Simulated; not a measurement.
# F6Rh2, r2SCAN with spin-orbit coupling: a self-consistent calculation at fixed positions

Program: an electronic-structure code (development build), plane waves with its own PAW datasets. The cell matches entry 2310599 of the Crystallography Open Database, at 1.042 times its volume per atom.

## Input

Lengths are in Å, energies in eV and positions fractional. Keys for the starting density, mixing and convergence are left out.

```yaml
crystal:
  lattice:
    - [2.259969, -1.616788, -4.087382]
    - [0.0, 2.778744, -4.087382]
    - [3.144569, 1.616788, 4.087382]
  atoms:
    - { symbol: F, position: [0.917, 0.583, 0.75] }
    - { symbol: F, position: [0.25, 0.917, 0.75] }
    - { symbol: F, position: [0.583, 0.25, 0.75] }
    - { symbol: F, position: [0.083, 0.417, 0.25] }
    - { symbol: F, position: [0.75, 0.083, 0.25] }
    - { symbol: F, position: [0.417, 0.75, 0.25] }
    - { symbol: Rh, position: [0.0, 0.0, 0.0], spin: 1, spin_axis: [0.58184, 0.29915, 0.75629] }
    - { symbol: Rh, position: [0.5, 0.5, 0.5], spin: 1, spin_axis: [0.58184, 0.29915, 0.75629] }
kpoints:
  mp_grid: { grid: [5, 5, 4], shift: [0.5, 0.5, 0.0] }
magnetization:
  noncollinear: true
  spin_orbit: true
scf:
  occupations: { method: fermi_dirac }
hamiltonian:
  pseudopotentials: { kind: paw_fr }
  xc: r2scan
basis:
  ecutwfc: 500
```

## Result

- Free energy: -17672.1449 eV per cell, -2209.0181 eV per atom (its zero depends on the PAW datasets)
- Energy extrapolated to zero smearing: -17672.1442 eV per cell
- Valence electrons: 76
- k-points at the start of the run: 51
- Spin: spinor wavefunctions, with every site's spin moment under 0.01 μB

Electrons near each atom are the smooth valence density's integral over a sphere (radii in Å: F 0.96, Rh 1.40). The spheres may overlap, only waves up to 11 Å⁻¹ are summed, and the values aren't ionic charges.

| Atom | Electrons |
|---|---|
| F 1 | 6.72 |
| F 2 | 6.72 |
| F 3 | 6.72 |
| F 4 | 6.72 |
| F 5 | 6.72 |
| F 6 | 6.72 |
| Rh 7 | 16.33 |
| Rh 8 | 16.33 |

Long-wave Fourier components of the smooth valence density, as its integral over the cell times exp(-iG·r), in electrons:

| h k l | d, Å | Re | Im |
|---|---|---|---|
| 1 0 -1 | 3.635 | 23.7 | 0.00 |
| 0 1 -1 | 3.635 | 23.7 | 0.00 |
| 1 1 0 | 3.635 | 23.7 | 0.00 |
| 1 0 1 | 2.683 | 19.1 | 0.00 |
| 0 1 1 | 2.683 | 19.1 | 0.00 |
| 1 1 -2 | 2.683 | 19.1 | 0.00 |
| 1 -1 0 | 2.471 | 3.20 | 0.00 |
| 2 1 -1 | 2.471 | 3.20 | 0.00 |
| 1 2 -1 | 2.471 | 3.20 | 0.00 |
| 0 0 2 | 2.295 | -10.9 | 0.00 |
| 1 -1 1 | 2.176 | 22.4 | 0.00 |
| 1 -1 -1 | 2.176 | -22.4 | 0.00 |
| 2 1 0 | 2.176 | -22.4 | 0.00 |
| 2 1 -2 | 2.176 | 22.4 | 0.00 |

This state isn't known to be the ground state.
